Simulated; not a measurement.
# K2Os4, r2SCAN: a self-consistent calculation at fixed positions

Program: an electronic-structure code (development build), plane waves with its own PAW datasets. The cell is a known structure type with other elements put in, at an estimated volume. It was generated, and needn't be a real material.

## Input

Lengths are in Å, energies in eV and positions fractional. Keys for the starting density, mixing and convergence are left out.

```yaml
crystal:
  lattice:
    - [0.0, 3.98245903, 3.98245903]
    - [3.98245903, 0.0, 3.98245903]
    - [3.98245903, 3.98245903, 0.0]
  atoms:
    - { symbol: K, position: [0.0, 0.0, 0.0] }
    - { symbol: K, position: [0.25, 0.25, 0.25] }
    - { symbol: Os, position: [0.625, 0.625, 0.625] }
    - { symbol: Os, position: [0.125, 0.625, 0.625] }
    - { symbol: Os, position: [0.625, 0.625, 0.125] }
    - { symbol: Os, position: [0.625, 0.125, 0.625] }
kpoints:
  mp_grid: { grid: [4, 4, 4], shift: [0.0, 0.0, 0.0] }
magnetization:
  spin_polarized: false
scf:
  occupations: { method: gaussian, width: 0.0244 }
  lower_state_search: "off"
hamiltonian:
  pseudopotentials: { kind: paw }
  xc: r2scan
basis:
  ecutwfc: 500
```

## Result

- Free energy: -48666.6589 eV per cell, -8111.1098 eV per atom (its zero depends on the PAW datasets)
- Energy extrapolated to zero smearing: -48666.6529 eV per cell
- Valence electrons: 82
- k-points at the start of the run: 8
- Spin: not polarised

Electrons near each atom are the smooth valence density's integral over a sphere (radii in Å: K 1.40, Os 1.40). The spheres may overlap, only waves up to 11 Å⁻¹ are summed, and the values aren't ionic charges.

| Atom | Electrons |
|---|---|
| K 1 | 8.00 |
| K 2 | 8.00 |
| Os 3 | 14.58 |
| Os 4 | 14.58 |
| Os 5 | 14.58 |
| Os 6 | 14.58 |

Long-wave Fourier components of the smooth valence density, as its integral over the cell times exp(-iG·r), in electrons:

| h k l | d, Å | Re | Im |
|---|---|---|---|
| 0 1 0 | 4.598 | -10.7 | 10.7 |
| 1 0 0 | 4.598 | -10.7 | 10.7 |
| 0 0 1 | 4.598 | -10.7 | 10.7 |
| 1 1 1 | 4.598 | -10.7 | -10.7 |
| 1 -1 0 | 2.816 | 9.40 | 0.00 |
| 0 1 -1 | 2.816 | 9.40 | 0.00 |
| 1 0 -1 | 2.816 | 9.40 | 0.00 |
| 1 2 1 | 2.816 | 9.40 | 0.00 |
| 2 1 1 | 2.816 | 9.40 | 0.00 |
| 1 1 2 | 2.816 | 9.40 | 0.00 |
| 0 2 1 | 2.401 | 13.7 | 13.7 |
| 1 2 0 | 2.401 | 13.7 | 13.7 |
| 1 -1 1 | 2.401 | 13.7 | -13.7 |
| 1 -1 -1 | 2.401 | 13.7 | 13.7 |

This state isn't known to be the ground state.
